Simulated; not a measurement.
# ZrCs2F6, a composed functional: a self-consistent calculation at fixed positions

Program: an electronic-structure code (development build), plane waves with its own PAW datasets. The cell is a known structure type with other elements put in, at an estimated volume. It was generated, and needn't be a real material.

## Input

Lengths are in Å, energies in eV and positions fractional. Keys for the starting density, mixing and convergence are left out.

```yaml
crystal:
  lattice:
    - [3.193878, 5.531956, 0.0]
    - [-3.193878, 5.531956, 0.0]
    - [0.0, 0.0, 4.998244]
  atoms:
    - { symbol: Zr, position: [0.0, 0.0, 0.0] }
    - { symbol: Cs, position: [0.3333, 0.3334, 0.692] }
    - { symbol: Cs, position: [0.6667, 0.6666, 0.308] }
    - { symbol: F, position: [0.16, 0.68, 0.198] }
    - { symbol: F, position: [0.16, 0.16, 0.198] }
    - { symbol: F, position: [0.68, 0.16, 0.198] }
    - { symbol: F, position: [0.84, 0.32, 0.802] }
    - { symbol: F, position: [0.32, 0.84, 0.802] }
    - { symbol: F, position: [0.84, 0.84, 0.802] }
kpoints:
  mp_grid: { grid: [3, 3, 4], shift: [0.0, 0.0, 0.5] }
magnetization:
  spin_polarized: false
scf:
  occupations: { method: fermi_dirac }
  lower_state_search: "off"
hamiltonian:
  pseudopotentials: { kind: paw }
  xc: { exchange: { b88: 0.85, rpbe: 0.15 }, correlation: lda }
basis:
  ecutwfc: 420
```

## Result

- Free energy: -20682.2503 eV per cell, -2298.0278 eV per atom (its zero depends on the PAW datasets)
- Energy extrapolated to zero smearing: -20682.2503 eV per cell
- Valence electrons: 72
- k-points at the start of the run: 12
- Spin: not polarised

Electrons near each atom are the smooth valence density's integral over a sphere (radii in Å: Zr 1.40, Cs 1.40, F 0.96). The spheres may overlap, only waves up to 11 Å⁻¹ are summed, and the values aren't ionic charges.

| Atom | Electrons |
|---|---|
| Zr 1 | 10.42 |
| Cs 2 | 6.73 |
| Cs 3 | 6.73 |
| F 4 | 6.75 |
| F 5 | 6.75 |
| F 6 | 6.75 |
| F 7 | 6.75 |
| F 8 | 6.75 |
| F 9 | 6.75 |

Long-wave Fourier components of the smooth valence density, as its integral over the cell times exp(-iG·r), in electrons:

| h k l | d, Å | Re | Im |
|---|---|---|---|
| 0 1 0 | 5.532 | 11.3 | 0.00 |
| 1 0 0 | 5.532 | 11.3 | 0.00 |
| 1 1 0 | 5.532 | 11.3 | 0.00 |
| 0 0 1 | 4.998 | 17.1 | 0.00 |
| 0 1 1 | 3.709 | 9.03 | 0.00 |
| 0 1 -1 | 3.709 | 13.2 | 0.00 |
| 1 0 1 | 3.709 | 9.03 | 0.00 |
| 1 0 -1 | 3.709 | 13.2 | 0.00 |
| 1 1 1 | 3.709 | 13.2 | 0.00 |
| 1 1 -1 | 3.709 | 9.03 | 0.00 |
| 1 -1 0 | 3.194 | 1.70 | 0.00 |
| 1 2 0 | 3.194 | 1.70 | 0.00 |
| 2 1 0 | 3.194 | 1.70 | 0.00 |
| 0 2 0 | 2.766 | -13.0 | 0.00 |

This state isn't known to be the ground state.
